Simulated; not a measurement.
# S4GaInCd, r2SCAN: a self-consistent calculation at fixed positions

Program: an electronic-structure code (development build), plane waves with its own PAW datasets. The cell is a slab in vacuum. It was generated, and needn't be a real material.

## Input

Lengths are in Å, energies in eV and positions fractional. Keys for the starting density, mixing and convergence are left out.

```yaml
crystal:
  lattice:
    - [3.699416, 0.0, 0.0]
    - [-2.624342, -13.03622, 0.0]
    - [0.0, 0.0, 19.58019231]
  atoms:
    - { symbol: S, position: [0.774279, 0.377438, 0.50680424] }
    - { symbol: S, position: [0.631949, 0.109411, 0.43411218] }
    - { symbol: Ga, position: [0.21189, 0.345966, 0.56588782] }
    - { symbol: In, position: [0.480969, 0.827136, 0.48190965] }
    - { symbol: Cd, position: [0.83768, 0.562302, 0.47032876] }
    - { symbol: S, position: [0.039477, 0.964024, 0.51907248] }
    - { symbol: S, position: [0.404716, 0.653592, 0.51347094] }
kpoints:
  mp_grid: { grid: [5, 2, 1], shift: [0.0, 0.0, 0.0] }
magnetization:
  spin_polarized: false
scf:
  occupations: { method: fermi_dirac }
  lower_state_search: "off"
hamiltonian:
  pseudopotentials: { kind: paw }
  xc: r2scan
efield:
  axis: 3
  dipole_correction: true
  amplitude: 0.079
basis:
  ecutwfc: 500
```

## Result

- Free energy: -21289.9390 eV per cell, -3041.4199 eV per atom (its zero depends on the PAW datasets)
- Energy extrapolated to zero smearing: -21289.8189 eV per cell
- Valence electrons: 70
- k-points at the start of the run: 6
- Spin: not polarised

Electrons near each atom are the smooth valence density's integral over a sphere (radii in Å: S 1.32, Ga 1.40, In 1.40, Cd 1.40). The spheres may overlap, only waves up to 11 Å⁻¹ are summed, and the values aren't ionic charges.

| Atom | Electrons |
|---|---|
| S 1 | 5.47 |
| S 2 | 4.78 |
| Ga 3 | 12.08 |
| In 4 | 11.38 |
| Cd 5 | 18.85 |
| S 6 | 5.00 |
| S 7 | 5.51 |

Long-wave Fourier components of the smooth valence density, as its integral over the cell times exp(-iG·r), in electrons:

| h k l | d, Å | Re | Im |
|---|---|---|---|
| 0 0 1 | 19.580 | -66.8 | -0.86 |
| 0 1 0 | 13.036 | -16.5 | 6.19 |
| 0 1 1 | 10.851 | 20.7 | -8.92 |
| 0 1 -1 | 10.851 | 11.1 | -5.27 |
| 0 0 2 | 9.790 | 58.1 | 1.91 |
| 0 1 2 | 7.828 | -23.2 | 12.2 |
| 0 1 -2 | 7.828 | -5.40 | 6.70 |
| 0 0 3 | 6.527 | -45.9 | -3.31 |
| 0 2 0 | 6.518 | 6.22 | 4.97 |
| 0 2 1 | 6.184 | -13.9 | -7.92 |
| 0 2 -1 | 6.184 | 1.54 | -1.20 |
| 0 1 3 | 5.836 | 23.5 | -14.6 |
| 0 1 -3 | 5.836 | -0.02 | -10.1 |
| 0 2 2 | 5.426 | 19.9 | 9.52 |

This state isn't known to be the ground state.
